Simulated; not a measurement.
# Gd2P2, r2SCAN +U: a self-consistent calculation at fixed positions

Program: an electronic-structure code (development build), plane waves with its own PAW datasets. The cell is a known structure type with other elements put in, at an estimated volume. It was generated, and needn't be a real material.

## Input

Lengths are in Å, energies in eV and positions fractional. Keys for the starting density, mixing and convergence are left out.

```yaml
crystal:
  lattice:
    - [5.73993651, 2.86996826, 2.86996826]
    - [2.86996826, 5.73993651, 2.86996826]
    - [2.86996826, 2.86996826, 5.73993651]
  atoms:
    - { symbol: Gd, position: [0.0, 0.0, 0.0], spin: 7.0 }
    - { symbol: Gd, position: [0.5, 0.5, 0.5], spin: -7.0 }
    - { symbol: P, position: [0.25, 0.25, 0.25] }
    - { symbol: P, position: [0.75, 0.75, 0.75] }
kpoints:
  mp_grid: { grid: [5, 5, 5], shift: [0.5, 0.5, 0.5] }
magnetization:
  spin_polarized: true
scf:
  occupations: { method: gaussian, width: 0.0276 }
hamiltonian:
  pseudopotentials: { kind: paw }
  xc: r2scan
  hubbard:
    projectors: all-electron-ortho-atomic
    sites: [{ species: Gd, l: f, u_eff: 3.11 }]
basis:
  ecutwfc: 500
```

## Result

- Free energy: -20217.7574 eV per cell, -5054.4393 eV per atom (its zero depends on the PAW datasets)
- Energy extrapolated to zero smearing: -20217.7571 eV per cell
- Valence electrons: 46
- k-points at the start of the run: 19
- Spin: collinear
- Total spin moment of the cell: about 0.0 μB

Electrons near each atom are the smooth valence density's integral over a sphere (radii in Å: Gd 1.40, P 1.39). The spheres may overlap, only waves up to 11 Å⁻¹ are summed, and the values aren't ionic charges. The spin moments are the program's own, from other spheres that don't overlap.

| Atom | Electrons | Spin moment, μB |
|---|---|---|
| Gd 1 | 15.65 | 7.05 |
| Gd 2 | 15.65 | -7.05 |
| P 3 | 4.66 | 0.00 |
| P 4 | 4.66 | 0.00 |

Long-wave Fourier components of the smooth valence density, as its integral over the cell times exp(-iG·r), in electrons:

| h k l | d, Å | Re | Im |
|---|---|---|---|
| 2 2 2 | 3.314 | 17.9 | 0.00 |
| 1 0 1 | 3.314 | 17.9 | 0.00 |
| 1 1 0 | 3.314 | 17.9 | 0.00 |
| 0 1 1 | 3.314 | 17.9 | 0.00 |
| 1 1 2 | 2.870 | 23.3 | 0.00 |
| 1 2 1 | 2.870 | 23.3 | 0.00 |
| 2 1 1 | 2.870 | 23.3 | 0.00 |
| 3 3 2 | 2.029 | 13.9 | 0.00 |
| 2 3 3 | 2.029 | 13.9 | 0.00 |
| 3 2 3 | 2.029 | 13.9 | 0.00 |
| 0 1 -1 | 2.029 | 13.9 | 0.00 |
| 1 0 -1 | 2.029 | 13.9 | 0.00 |
| 1 -1 0 | 2.029 | 13.9 | 0.00 |
| 3 3 4 | 1.731 | 10.3 | 0.00 |

This state isn't known to be the ground state.
